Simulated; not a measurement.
# Y4Pd4Si4, a composed functional: a self-consistent calculation at fixed positions

Program: an electronic-structure code (development build), plane waves with its own PAW datasets. The cell is a known structure type with other elements put in, at an estimated volume. It was generated, and needn't be a real material.

## Input

Lengths are in Å, energies in eV and positions fractional. Keys for the starting density, mixing and convergence are left out.

```yaml
crystal:
  lattice:
    - [7.032871, 0.0, 0.0]
    - [0.0, 4.283102, 0.0]
    - [0.0, 0.0, 7.422973]
  atoms:
    - { symbol: "Y", position: [0.998, 0.25, 0.671] }
    - { symbol: "Y", position: [0.502, 0.75, 0.171] }
    - { symbol: "Y", position: [0.498, 0.25, 0.829] }
    - { symbol: "Y", position: [0.002, 0.75, 0.329] }
    - { symbol: Pd, position: [0.205, 0.25, 0.143] }
    - { symbol: Pd, position: [0.295, 0.75, 0.643] }
    - { symbol: Pd, position: [0.705, 0.25, 0.357] }
    - { symbol: Pd, position: [0.795, 0.75, 0.857] }
    - { symbol: Si, position: [0.305, 0.25, 0.413] }
    - { symbol: Si, position: [0.195, 0.75, 0.913] }
    - { symbol: Si, position: [0.805, 0.25, 0.087] }
    - { symbol: Si, position: [0.695, 0.75, 0.587] }
kpoints:
  mp_grid: { grid: [3, 4, 3], shift: [0.5, 0.0, 0.0] }
magnetization:
  spin_polarized: false
scf:
  occupations: { method: fermi_dirac }
  lower_state_search: "off"
hamiltonian:
  pseudopotentials: { kind: paw }
  xc: { exchange: slater, correlation: none }
basis:
  ecutwfc: 420
```

## Result

- Free energy: -43822.1512 eV per cell, -3651.8459 eV per atom (its zero depends on the PAW datasets)
- Energy extrapolated to zero smearing: -43822.0516 eV per cell
- Valence electrons: 132
- k-points at the start of the run: 12
- Spin: not polarised

Electrons near each atom are the smooth valence density's integral over a sphere (radii in Å: Y 1.40, Pd 1.40, Si 1.40). The spheres may overlap, only waves up to 11 Å⁻¹ are summed, and the values aren't ionic charges.

| Atom | Electrons |
|---|---|
| Y 1 | 8.98 |
| Y 2 | 8.98 |
| Y 3 | 8.98 |
| Y 4 | 8.98 |
| Pd 5 | 17.60 |
| Pd 6 | 17.60 |
| Pd 7 | 17.60 |
| Pd 8 | 17.60 |
| Si 9 | 3.68 |
| Si 10 | 3.68 |
| Si 11 | 3.68 |
| Si 12 | 3.68 |

Long-wave Fourier components of the smooth valence density, as its integral over the cell times exp(-iG·r), in electrons:

| h k l | d, Å | Re | Im |
|---|---|---|---|
| 1 0 1 | 5.105 | -1.91 | 0.00 |
| 1 0 -1 | 5.105 | -1.91 | 0.00 |
| 0 0 2 | 3.712 | -23.2 | 0.00 |
| 0 1 1 | 3.710 | -22.8 | 0.00 |
| 0 1 -1 | 3.710 | 22.8 | 0.00 |
| 2 0 0 | 3.516 | -24.2 | 0.00 |
| 1 0 2 | 3.282 | -41.8 | 0.00 |
| 1 0 -2 | 3.282 | 41.8 | 0.00 |
| 1 1 1 | 3.281 | -25.3 | 0.00 |
| 1 1 -1 | 3.281 | -25.3 | 0.00 |
| 1 -1 1 | 3.281 | 25.3 | 0.00 |
| 1 -1 -1 | 3.281 | 25.3 | 0.00 |
| 2 0 1 | 3.178 | -19.2 | 0.00 |
| 2 0 -1 | 3.178 | 19.2 | 0.00 |

This state isn't known to be the ground state.
